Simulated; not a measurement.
# Cl4YCs2, r2SCAN0: a self-consistent calculation at fixed positions

Program: an electronic-structure code (development build), plane waves with its own PAW datasets. The cell is a known structure type with other elements put in, then strained and with its atoms displaced. It was generated, and needn't be a real material.

## Input

Lengths are in Å, energies in eV and positions fractional. Keys for the starting density, mixing and convergence are left out.

```yaml
crystal:
  lattice:
    - [0.035503, 5.534547, -0.072373]
    - [5.666778, 0.035503, 0.0111]
    - [2.833532, 2.899835, -8.848901]
  atoms:
    - { symbol: Cl, position: [0.189272, 0.155497, 0.688481] }
    - { symbol: Cl, position: [0.840304, 0.8519, 0.295524] }
    - { symbol: "Y", position: [0.959309, 0.056955, 0.003134] }
    - { symbol: Cs, position: [0.385192, 0.363377, 0.266419] }
    - { symbol: Cs, position: [0.624402, 0.575474, 0.760559] }
    - { symbol: Cl, position: [0.009972, 0.534986, 0.023707] }
    - { symbol: Cl, position: [0.499258, 0.977781, 0.9919] }
kpoints:
  mp_grid: { grid: [2, 2, 1], shift: [0, 0, 0] }
magnetization:
  spin_polarized: false
scf:
  occupations: { method: methfessel_paxton, width: 0.0603 }
hamiltonian:
  pseudopotentials: { kind: paw }
  xc: r2scan0
basis:
  ecutwfc: 500
```

## Result

The hybrid ran on the mesh above. Its free energy and density were then corrected to a 4×4×2 mesh, by adding the change that an r2SCAN run showed between the two meshes.

- Free energy: -19580.1094 eV per cell, -2797.1585 eV per atom (its zero depends on the PAW datasets)
- Valence electrons: 57
- k-points at the start of the run: 4
- Spin: not polarised

Electrons near each atom are the smooth valence density's integral over a sphere (radii in Å: Cl 1.28, Y 1.40, Cs 1.40). The spheres may overlap, only waves up to 11 Å⁻¹ are summed, and the values aren't ionic charges.

| Atom | Electrons |
|---|---|
| Cl 1 | 6.21 |
| Cl 2 | 6.24 |
| Y 3 | 8.76 |
| Cs 4 | 6.67 |
| Cs 5 | 6.68 |
| Cl 6 | 6.25 |
| Cl 7 | 6.28 |

Long-wave Fourier components of the smooth valence density, as its integral over the cell times exp(-iG·r), in electrons:

| h k l | d, Å | Re | Im |
|---|---|---|---|
| 0 0 1 | 8.816 | 18.1 | -1.02 |
| 0 1 0 | 5.401 | 5.03 | -2.82 |
| 0 1 1 | 5.388 | 7.25 | -0.43 |
| 1 0 1 | 5.319 | 7.68 | 0.99 |
| 1 0 0 | 5.240 | 4.22 | 1.44 |
| 0 0 2 | 4.408 | -0.89 | -0.42 |
| 0 1 -1 | 4.088 | 2.74 | 0.82 |
| 1 0 2 | 4.082 | 4.44 | -2.26 |
| 0 1 2 | 4.071 | 4.98 | 0.35 |
| 1 1 1 | 3.984 | 16.2 | 0.35 |
| 1 0 -1 | 3.977 | 3.32 | 4.28 |
| 1 -1 0 | 3.934 | 14.3 | 1.08 |
| 1 1 2 | 3.652 | -5.13 | 0.53 |
| 1 -1 1 | 3.621 | -4.88 | 3.68 |

This state isn't known to be the ground state.
